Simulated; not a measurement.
# Ti2P2, LDA +U: a self-consistent calculation at fixed positions

Program: an electronic-structure code (development build), plane waves with its own PAW datasets. The cell is a known structure type with other elements put in, at an estimated volume. It was generated, and needn't be a real material.

## Input

Lengths are in Å, energies in eV and positions fractional. Keys for the starting density, mixing and convergence are left out.

```yaml
crystal:
  lattice:
    - [5.19400678, 2.59700339, 2.59700339]
    - [2.59700339, 5.19400678, 2.59700339]
    - [2.59700339, 2.59700339, 5.19400678]
  atoms:
    - { symbol: Ti, position: [0.0, 0.0, 0.0], spin: 1.0 }
    - { symbol: Ti, position: [0.5, 0.5, 0.5], spin: -1.0 }
    - { symbol: P, position: [0.25, 0.25, 0.25] }
    - { symbol: P, position: [0.75, 0.75, 0.75] }
kpoints:
  mp_grid: { grid: [6, 6, 6], shift: [0.0, 0.0, 0.0] }
magnetization:
  spin_polarized: true
scf:
  occupations: { method: fermi_dirac, width: 0.0164 }
hamiltonian:
  pseudopotentials: { kind: paw }
  xc: lda
  hubbard:
    projectors: all-electron-ortho-atomic
    sites: [{ species: Ti, l: d, u_eff: 2.34 }]
basis:
  ecutwfc: 420
```

## Result

- Free energy: -6351.8827 eV per cell, -1587.9707 eV per atom (its zero depends on the PAW datasets)
- Energy extrapolated to zero smearing: -6351.8823 eV per cell
- Valence electrons: 34
- k-points at the start of the run: 32
- Spin: collinear
- Total spin moment of the cell: about 0.0 μB

Electrons near each atom are the smooth valence density's integral over a sphere (radii in Å: Ti 1.40, P 1.39). The spheres may overlap, only waves up to 11 Å⁻¹ are summed, and the values aren't ionic charges. The spin moments are the program's own, from other spheres that don't overlap.

| Atom | Electrons | Spin moment, μB |
|---|---|---|
| Ti 1 | 10.82 | 0.71 |
| Ti 2 | 10.82 | -0.71 |
| P 3 | 4.67 | 0.00 |
| P 4 | 4.67 | 0.00 |

Long-wave Fourier components of the smooth valence density, as the integral over the cell of the density times exp(-iG·r), in electrons:

| h k l | d, Å | Re | Im |
|---|---|---|---|
| 0 1 1 | 2.999 | 10.9 | 0.00 |
| 1 0 1 | 2.999 | 10.9 | 0.00 |
| 1 1 0 | 2.999 | 10.9 | 0.00 |
| 2 2 2 | 2.999 | 10.7 | 0.00 |
| 1 2 1 | 2.597 | 15.2 | 0.00 |
| 2 1 1 | 2.597 | 15.2 | 0.00 |
| 1 1 2 | 2.597 | 15.2 | 0.00 |
| 1 -1 0 | 1.836 | 8.93 | 0.00 |
| 1 0 -1 | 1.836 | 8.93 | 0.00 |
| 2 3 3 | 1.836 | 8.63 | 0.00 |
| 3 3 2 | 1.836 | 8.63 | 0.00 |
| 0 1 -1 | 1.836 | 8.93 | 0.00 |
| 3 2 3 | 1.836 | 8.63 | 0.00 |
| 1 3 2 | 1.566 | 6.89 | 0.00 |

This state isn't known to be the ground state.
